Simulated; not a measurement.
# Li3PrBi2, PBE: a self-consistent calculation at fixed positions

Program: an electronic-structure code (development build), plane waves with its own PAW datasets. The cell is strained, with displaced atoms. It was generated, and needn't be a real material.

## Input

Lengths are in Å, energies in eV and positions fractional. Keys for the starting density, mixing and convergence are left out.

```yaml
crystal:
  lattice:
    - [2.255943, 4.022788, -0.116733]
    - [-2.418794, 4.11681, 0.0238]
    - [-0.223874, -0.085474, 7.260275]
  atoms:
    - { symbol: Li, position: [0.288242, 0.384933, 0.653396] }
    - { symbol: Li, position: [0.681912, 0.654763, 0.353697] }
    - { symbol: Li, position: [0.98384, 0.020313, 0.507546] }
    - { symbol: Pr, position: [0.992704, 0.989548, 0.01459] }
    - { symbol: Bi, position: [0.334305, 0.339988, 0.246219] }
    - { symbol: Bi, position: [0.672232, 0.647307, 0.757463] }
kpoints:
  mp_grid: { grid: [5, 5, 3], shift: [0.5, 0.0, 0.5] }
magnetization:
  spin_polarized: false
scf:
  occupations: { method: fermi_dirac }
  lower_state_search: "off"
hamiltonian:
  pseudopotentials: { kind: paw }
  xc: pbe
basis:
  ecutwfc: 420
```

## Result

- Free energy: -32345.0756 eV per cell, -5390.8459 eV per atom (its zero depends on the PAW datasets)
- Energy extrapolated to zero smearing: -32344.8108 eV per cell
- Valence electrons: 52
- k-points at the start of the run: 38
- Spin: not polarised

Electrons near each atom are the smooth valence density's integral over a sphere (radii in Å: Li 1.40, Pr 1.40, Bi 1.40). The spheres may overlap, only waves up to 11 Å⁻¹ are summed, and the values aren't ionic charges.

| Atom | Electrons |
|---|---|
| Li 1 | 2.78 |
| Li 2 | 2.76 |
| Li 3 | 2.52 |
| Pr 4 | 10.42 |
| Bi 5 | 13.05 |
| Bi 6 | 13.03 |

Long-wave Fourier components of the smooth valence density, as its integral over the cell times exp(-iG·r), in electrons:

| h k l | d, Å | Re | Im |
|---|---|---|---|
| 0 0 1 | 7.249 | 6.08 | -0.81 |
| 0 1 0 | 4.121 | -4.75 | 0.14 |
| 1 1 0 | 4.066 | -1.34 | 0.71 |
| 1 0 0 | 3.977 | -1.57 | 0.66 |
| 0 1 1 | 3.648 | -6.99 | -0.89 |
| 0 0 2 | 3.624 | -11.3 | -0.99 |
| 1 0 -1 | 3.586 | 18.7 | 0.23 |
| 1 1 -1 | 3.585 | -8.36 | 0.81 |
| 0 1 -1 | 3.520 | 18.7 | 2.09 |
| 1 1 1 | 3.509 | 19.5 | 0.51 |
| 1 0 1 | 3.395 | -7.59 | 0.38 |
| 0 1 2 | 2.780 | 12.2 | -0.54 |
| 1 0 -2 | 2.769 | 17.9 | 2.00 |
| 1 1 -2 | 2.740 | 9.33 | 1.74 |

This state isn't known to be the ground state.
